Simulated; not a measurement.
# NiKSn3, a composed functional: a self-consistent calculation at fixed positions

Program: an electronic-structure code (development build), plane waves with its own PAW datasets. The cell is a known structure type with other elements put in, at an estimated volume. It was generated, and needn't be a real material.

## Input

Lengths are in Å, energies in eV and positions fractional. Keys for the starting density, mixing and convergence are left out.

```yaml
crystal:
  lattice:
    - [4.780368, 0.0, 0.0]
    - [0.0, 4.780368, 0.0]
    - [0.0, 0.0, 4.780368]
  atoms:
    - { symbol: Ni, position: [0.0, 0.0, 0.0] }
    - { symbol: K, position: [0.5, 0.5, 0.5] }
    - { symbol: Sn, position: [0.5, 0.0, 0.0] }
    - { symbol: Sn, position: [0.0, 0.5, 0.0] }
    - { symbol: Sn, position: [0.0, 0.0, 0.5] }
kpoints:
  mp_grid: { grid: [4, 4, 4], shift: [0.5, 0.5, 0.5] }
magnetization:
  spin_polarized: false
scf:
  occupations: { method: fermi_dirac, width: 0.1225 }
  lower_state_search: "off"
hamiltonian:
  pseudopotentials: { kind: paw }
  xc: { exchange: { b88: 0.31, slater: 0.69 }, correlation: lyp }
basis:
  ecutwfc: 420
```

## Result

- Free energy: -24935.8616 eV per cell, -4987.1723 eV per atom (its zero depends on the PAW datasets)
- Energy extrapolated to zero smearing: -24935.7585 eV per cell
- Valence electrons: 69
- k-points at the start of the run: 4
- Spin: not polarised

Electrons near each atom are the smooth valence density's integral over a sphere (radii in Å: Ni 1.38, K 1.40, Sn 1.40). The spheres may overlap, only waves up to 11 Å⁻¹ are summed, and the values aren't ionic charges.

| Atom | Electrons |
|---|---|
| Ni 1 | 18.43 |
| K 2 | 7.96 |
| Sn 3 | 12.41 |
| Sn 4 | 12.41 |
| Sn 5 | 12.41 |

Long-wave Fourier components of the smooth valence density, as its integral over the cell times exp(-iG·r), in electrons:

| h k l | d, Å | Re | Im |
|---|---|---|---|
| 0 0 1 | 4.780 | 20.1 | 0.00 |
| 0 1 0 | 4.780 | 20.1 | 0.00 |
| 1 0 0 | 4.780 | 20.1 | 0.00 |
| 0 1 1 | 3.380 | 11.0 | 0.00 |
| 0 1 -1 | 3.380 | 11.0 | 0.00 |
| 1 0 1 | 3.380 | 11.0 | 0.00 |
| 1 0 -1 | 3.380 | 11.0 | 0.00 |
| 1 1 0 | 3.380 | 11.0 | 0.00 |
| 1 -1 0 | 3.380 | 11.0 | 0.00 |
| 1 1 1 | 2.760 | -14.1 | 0.00 |
| 1 1 -1 | 2.760 | -14.1 | 0.00 |
| 1 -1 1 | 2.760 | -14.1 | 0.00 |
| 1 -1 -1 | 2.760 | -14.1 | 0.00 |
| 0 0 2 | 2.390 | 35.3 | 0.00 |

This state isn't known to be the ground state.
